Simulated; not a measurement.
# SbSe4Na3, r2SCAN: a self-consistent calculation at fixed positions

Program: an electronic-structure code (development build), plane waves with its own PAW datasets. The cell matches entry 7222865 of the Crystallography Open Database, at 1.024 times its volume per atom.

## Input

Lengths are in Å, energies in eV and positions fractional. Keys for the starting density, mixing and convergence are left out.

```yaml
crystal:
  lattice:
    - [-3.779627, 3.779627, 3.779627]
    - [3.779627, -3.779627, 3.779627]
    - [3.779627, 3.779627, -3.779627]
  atoms:
    - { symbol: Sb, position: [0.0, 0.0, 0.0] }
    - { symbol: Se, position: [0.3804, 0.3804, 0.3804] }
    - { symbol: Se, position: [0.6196, 0.0, 0.0] }
    - { symbol: Se, position: [0.0, 0.0, 0.6196] }
    - { symbol: Se, position: [0.0, 0.6196, 0.0] }
    - { symbol: Na, position: [0.0, 0.5, 0.5] }
    - { symbol: Na, position: [0.5, 0.0, 0.5] }
    - { symbol: Na, position: [0.5, 0.5, 0.0] }
kpoints:
  mp_grid: { grid: [4, 4, 4], shift: [0.0, 0.0, 0.0] }
magnetization:
  spin_polarized: false
scf:
  occupations: { method: fermi_dirac }
  lower_state_search: "off"
hamiltonian:
  pseudopotentials: { kind: paw }
  xc: r2scan
basis:
  ecutwfc: 500
```

## Result

- Free energy: -32884.5337 eV per cell, -4110.5667 eV per atom (its zero depends on the PAW datasets)
- Energy extrapolated to zero smearing: -32884.5336 eV per cell
- Valence electrons: 106
- k-points at the start of the run: 8
- Spin: not polarised

Electrons near each atom are the smooth valence density's integral over a sphere (radii in Å: Sb 1.40, Se 1.40, Na 1.40). The spheres may overlap, only waves up to 11 Å⁻¹ are summed, and the values aren't ionic charges.

| Atom | Electrons |
|---|---|
| Sb 1 | 13.20 |
| Se 2 | 15.02 |
| Se 3 | 15.02 |
| Se 4 | 15.02 |
| Se 5 | 15.02 |
| Na 6 | 8.19 |
| Na 7 | 8.19 |
| Na 8 | 8.19 |

Long-wave Fourier components of the smooth valence density, as its integral over the cell times exp(-iG·r), in electrons:

| h k l | d, Å | Re | Im |
|---|---|---|---|
| 0 0 1 | 5.345 | 11.8 | 0.00 |
| 0 1 0 | 5.345 | 11.8 | 0.00 |
| 0 1 -1 | 5.345 | 11.8 | 0.00 |
| 1 0 0 | 5.345 | 11.8 | 0.00 |
| 1 0 -1 | 5.345 | 11.8 | 0.00 |
| 1 -1 0 | 5.345 | 11.8 | 0.00 |
| 1 1 -1 | 3.780 | -4.42 | 0.00 |
| 1 -1 1 | 3.780 | -4.42 | 0.00 |
| 1 -1 -1 | 3.780 | -4.42 | 0.00 |
| 0 1 1 | 3.086 | -2.16 | 26.4 |
| 0 1 -2 | 3.086 | -2.16 | 26.4 |
| 0 2 -1 | 3.086 | -2.16 | -26.4 |
| 1 0 1 | 3.086 | -2.16 | 26.4 |
| 1 0 -2 | 3.086 | -2.16 | 26.4 |

This state isn't known to be the ground state.
